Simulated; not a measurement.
# CoN, LDA +U: a self-consistent calculation at fixed positions

Program: an electronic-structure code (development build), plane waves with its own PAW datasets. The cell is a known structure type with other elements put in, at an estimated volume. It was generated, and needn't be a real material.

## Input

Lengths are in Å, energies in eV and positions fractional. Keys for the starting density, mixing and convergence are left out.

```yaml
crystal:
  lattice:
    - [0.0, 2.06188569, 2.06188569]
    - [2.06188569, 0.0, 2.06188569]
    - [2.06188569, 2.06188569, 0.0]
  atoms:
    - { symbol: Co, position: [0.0, 0.0, 0.0], spin: 4.0 }
    - { symbol: "N", position: [0.5, 0.5, 0.5] }
kpoints:
  mp_grid: { grid: [7, 7, 7], shift: [0.0, 0.0, 0.0] }
magnetization:
  spin_polarized: true
scf:
  occupations: { method: fermi_dirac }
hamiltonian:
  pseudopotentials: { kind: paw }
  xc: lda
  hubbard:
    projectors: all-electron-ortho-atomic
    sites: [{ species: Co, l: d, u_eff: 2.47 }]
basis:
  ecutwfc: 420
```

## Result

- Free energy: -5434.0995 eV per cell, -2717.0497 eV per atom (its zero depends on the PAW datasets)
- Energy extrapolated to zero smearing: -5434.0834 eV per cell
- Valence electrons: 22
- k-points at the start of the run: 172 (the crystal's symmetry wasn't imposed)
- Spin: collinear, with every site's spin moment under 0.01 μB

Electrons near each atom are the smooth valence density's integral over a sphere (radii in Å: Co 1.39, N 1.02). The spheres may overlap, only waves up to 11 Å⁻¹ are summed, and the values aren't ionic charges.

| Atom | Electrons |
|---|---|
| Co 1 | 17.22 |
| N 2 | 4.80 |

Eigenvalues of the Hubbard occupation matrices (spin up; spin down):

- Co 1 3d: 0.45 0.45 0.97 0.97 0.97; 0.45 0.45 0.97 0.97 0.97

Long-wave Fourier components of the smooth valence density, as its integral over the cell times exp(-iG·r), in electrons:

| h k l | d, Å | Re | Im |
|---|---|---|---|
| 0 0 1 | 2.381 | 8.32 | 0.00 |
| 0 1 0 | 2.381 | 8.32 | 0.00 |
| 1 0 0 | 2.381 | 8.32 | 0.00 |
| 1 1 1 | 2.381 | 8.32 | 0.00 |
| 0 1 1 | 2.062 | 11.9 | 0.00 |
| 1 0 1 | 2.062 | 11.9 | 0.00 |
| 1 1 0 | 2.062 | 11.9 | 0.00 |
| 0 1 -1 | 1.458 | 7.76 | 0.00 |
| 1 0 -1 | 1.458 | 7.76 | 0.00 |
| 1 1 2 | 1.458 | 7.76 | 0.00 |
| 1 -1 0 | 1.458 | 7.76 | 0.00 |
| 1 2 1 | 1.458 | 7.76 | 0.00 |
| 2 1 1 | 1.458 | 7.76 | 0.00 |
| 0 1 2 | 1.243 | 4.84 | 0.00 |

This state isn't known to be the ground state.
